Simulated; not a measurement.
# GdMg, a composed functional: a self-consistent calculation at fixed positions

Program: an electronic-structure code (development build), plane waves with its own PAW datasets. The cell is a known structure type with other elements put in, then strained and with its atoms displaced. It was generated, and needn't be a real material.

## Input

Lengths are in Å, energies in eV and positions fractional. Keys for the starting density, mixing and convergence are left out.

```yaml
crystal:
  lattice:
    - [-0.120393, 2.846162, 2.713534]
    - [2.563693, -0.011178, 2.60432]
    - [2.621073, 2.794327, -0.068558]
  atoms:
    - { symbol: Gd, position: [0.968925, 0.042826, 0.959539] }
    - { symbol: Mg, position: [0.487322, 0.529976, 0.468481] }
kpoints:
  mp_grid: { grid: [6, 6, 6], shift: [0.5, 0.0, 0.0] }
magnetization:
  spin_polarized: false
scf:
  occupations: { method: fermi_dirac }
  lower_state_search: "off"
hamiltonian:
  pseudopotentials: { kind: paw }
  xc: { exchange: { rpbe: 0.4, rpw86: 0.6 }, correlation: lda }
basis:
  ecutwfc: 420
```

## Result

- Free energy: -11382.0032 eV per cell, -5691.0016 eV per atom (its zero depends on the PAW datasets)
- Energy extrapolated to zero smearing: -11381.8027 eV per cell
- Valence electrons: 28
- k-points at the start of the run: 108
- Spin: not polarised

Electrons near each atom are the smooth valence density's integral over a sphere (radii in Å: Gd 1.40, Mg 1.40). The spheres may overlap, only waves up to 11 Å⁻¹ are summed, and the values aren't ionic charges.

| Atom | Electrons |
|---|---|
| Gd 1 | 16.19 |
| Mg 2 | 9.43 |

Long-wave Fourier components of the smooth valence density, as its integral over the cell times exp(-iG·r), in electrons:

| h k l | d, Å | Re | Im |
|---|---|---|---|
| 1 0 0 | 3.252 | 3.70 | 1.60 |
| 0 0 1 | 3.173 | 3.54 | 1.34 |
| 0 1 0 | 3.077 | 3.33 | -1.52 |
| 1 1 1 | 3.060 | 3.42 | 1.29 |
| 1 0 1 | 2.825 | 15.5 | 6.19 |
| 1 1 0 | 2.688 | 16.1 | -1.43 |
| 0 1 1 | 2.648 | 16.0 | -0.07 |
| 2 1 1 | 1.961 | 11.6 | 3.33 |
| 1 -1 0 | 1.954 | 11.2 | 4.38 |
| 1 0 -1 | 1.952 | 12.0 | -1.04 |
| 0 1 -1 | 1.935 | 10.7 | -5.28 |
| 1 1 2 | 1.911 | 11.0 | 4.19 |
| 1 2 1 | 1.827 | 11.1 | -1.04 |
| 2 0 1 | 1.714 | -0.81 | 1.22 |

A later search on this cell and these settings reached a state 51 meV per atom lower, so the state above isn't the ground state.
